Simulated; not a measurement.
# Lu4Si4Al2, r2SCAN: a self-consistent calculation at fixed positions

Program: an electronic-structure code (development build), plane waves with its own PAW datasets. The cell is a crystal's, with a point defect. It was generated, and needn't be a real material.

## Input

Lengths are in Å, energies in eV and positions fractional. Keys for the starting density, mixing and convergence are left out.

```yaml
crystal:
  lattice:
    - [-0.151535, 5.664009, 3.957502]
    - [4.225025, -2.927976, 1.955189]
    - [4.252209, 2.835558, -2.143155]
  atoms:
    - { symbol: Lu, position: [0.264795, 0.974675, 0.455489] }
    - { symbol: Lu, position: [0.764699, 0.457015, 0.943] }
    - { symbol: Si, position: [0.258912, 0.545278, 0.05472] }
    - { symbol: Lu, position: [0.770465, 0.042596, 0.542915] }
    - { symbol: Si, position: [0.394007, 0.094486, 0.900174] }
    - { symbol: Si, position: [0.886242, 0.617867, 0.40564] }
    - { symbol: Lu, position: [0.115635, 0.398571, 0.61732] }
    - { symbol: Si, position: [0.614475, 0.88859, 0.106747] }
    - { symbol: Al, position: [0.995268, 0.990235, 0.030235] }
    - { symbol: Al, position: [0.485356, 0.480767, 0.504982] }
kpoints:
  mp_grid: { grid: [3, 4, 4], shift: [0.5, 0.0, 0.0] }
magnetization:
  spin_polarized: false
scf:
  occupations: { method: fermi_dirac }
  lower_state_search: "off"
hamiltonian:
  pseudopotentials: { kind: paw }
  xc: r2scan
basis:
  ecutwfc: 500
```

## Result

- Free energy: -62612.1775 eV per cell, -6261.2177 eV per atom (its zero depends on the PAW datasets)
- Energy extrapolated to zero smearing: -62612.0913 eV per cell
- Valence electrons: 122
- k-points at the start of the run: 26
- Spin: not polarised

Electrons near each atom are the smooth valence density's integral over a sphere (radii in Å: Lu 1.40, Si 1.40, Al 1.40). The spheres may overlap, only waves up to 11 Å⁻¹ are summed, and the values aren't ionic charges.

| Atom | Electrons |
|---|---|
| Lu 1 | 22.98 |
| Lu 2 | 22.93 |
| Si 3 | 2.95 |
| Lu 4 | 22.96 |
| Si 5 | 3.44 |
| Si 6 | 3.59 |
| Lu 7 | 23.47 |
| Si 8 | 3.43 |
| Al 9 | 2.24 |
| Al 10 | 2.28 |

Long-wave Fourier components of the smooth valence density, as its integral over the cell times exp(-iG·r), in electrons:

| h k l | d, Å | Re | Im |
|---|---|---|---|
| 1 0 0 | 6.502 | 17.3 | 6.34 |
| 0 0 1 | 5.297 | -33.1 | 19.2 |
| 0 1 0 | 5.175 | 3.67 | -18.3 |
| 1 -1 0 | 4.786 | -18.7 | 1.35 |
| 1 0 1 | 4.686 | -19.3 | 37.8 |
| 0 1 1 | 4.235 | -24.4 | -11.1 |
| 1 0 -1 | 3.699 | -3.97 | 14.5 |
| 1 -1 -1 | 3.631 | 17.6 | -23.5 |
| 1 1 0 | 3.573 | -9.60 | -16.4 |
| 1 -1 1 | 3.476 | -11.8 | -31.9 |
| 1 1 1 | 3.471 | 4.34 | -25.0 |
| 0 1 -1 | 3.330 | -49.5 | 20.5 |
| 2 0 0 | 3.251 | -49.8 | -4.93 |
| 2 -1 0 | 3.206 | -8.85 | 12.7 |

This state isn't known to be the ground state.
